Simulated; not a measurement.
# Zn2P2Ca, PBE: a self-consistent calculation at fixed positions

Program: an electronic-structure code (development build), plane waves with its own PAW datasets. The cell is strained, with displaced atoms. It was generated, and needn't be a real material.

## Input

Lengths are in Å, energies in eV and positions fractional. Keys for the starting density, mixing and convergence are left out.

```yaml
crystal:
  lattice:
    - [2.075982, 3.590178, 0.00224]
    - [-2.011049, 3.552688, -0.016875]
    - [0.03236, -0.014305, 7.094121]
  atoms:
    - { symbol: Zn, position: [0.335345, 0.332691, 0.624622] }
    - { symbol: Zn, position: [0.668385, 0.66994, 0.366509] }
    - { symbol: P, position: [0.339359, 0.326582, 0.261935] }
    - { symbol: P, position: [0.677174, 0.65335, 0.743506] }
    - { symbol: Ca, position: [0.009962, 0.985446, 0.99813] }
kpoints:
  mp_grid: { grid: [5, 5, 3], shift: [0.0, 0.0, 0.5] }
magnetization:
  spin_polarized: false
scf:
  occupations: { method: fermi_dirac }
  lower_state_search: "off"
hamiltonian:
  pseudopotentials: { kind: paw }
  xc: pbe
basis:
  ecutwfc: 420
```

## Result

- Free energy: -9969.7119 eV per cell, -1993.9424 eV per atom (its zero depends on the PAW datasets)
- Energy extrapolated to zero smearing: -9969.7115 eV per cell
- Valence electrons: 44
- k-points at the start of the run: 38
- Spin: not polarised

Electrons near each atom are the smooth valence density's integral over a sphere (radii in Å: Zn 1.40, P 1.39, Ca 1.40). The spheres may overlap, only waves up to 11 Å⁻¹ are summed, and the values aren't ionic charges.

| Atom | Electrons |
|---|---|
| Zn 1 | 11.22 |
| Zn 2 | 11.24 |
| P 3 | 4.58 |
| P 4 | 4.57 |
| Ca 5 | 8.41 |

Long-wave Fourier components of the smooth valence density, as its integral over the cell times exp(-iG·r), in electrons:

| h k l | d, Å | Re | Im |
|---|---|---|---|
| 0 0 1 | 7.094 | -7.07 | -0.30 |
| 1 0 0 | 3.575 | -5.28 | -0.16 |
| 1 1 0 | 3.571 | -5.46 | 0.34 |
| 0 0 2 | 3.547 | 0.43 | 0.27 |
| 0 1 0 | 3.519 | -5.16 | 0.49 |
| 1 0 1 | 3.200 | 19.3 | 0.23 |
| 1 1 -1 | 3.195 | 19.3 | -0.81 |
| 1 0 -1 | 3.185 | 4.63 | -0.37 |
| 1 1 1 | 3.184 | 4.80 | 0.17 |
| 0 1 -1 | 3.165 | 4.27 | 0.94 |
| 0 1 1 | 3.140 | 19.2 | 0.78 |
| 1 0 2 | 2.526 | -6.65 | -0.87 |
| 1 1 -2 | 2.522 | -6.52 | 1.05 |
| 1 1 2 | 2.511 | 19.0 | 0.70 |

This state isn't known to be the ground state.
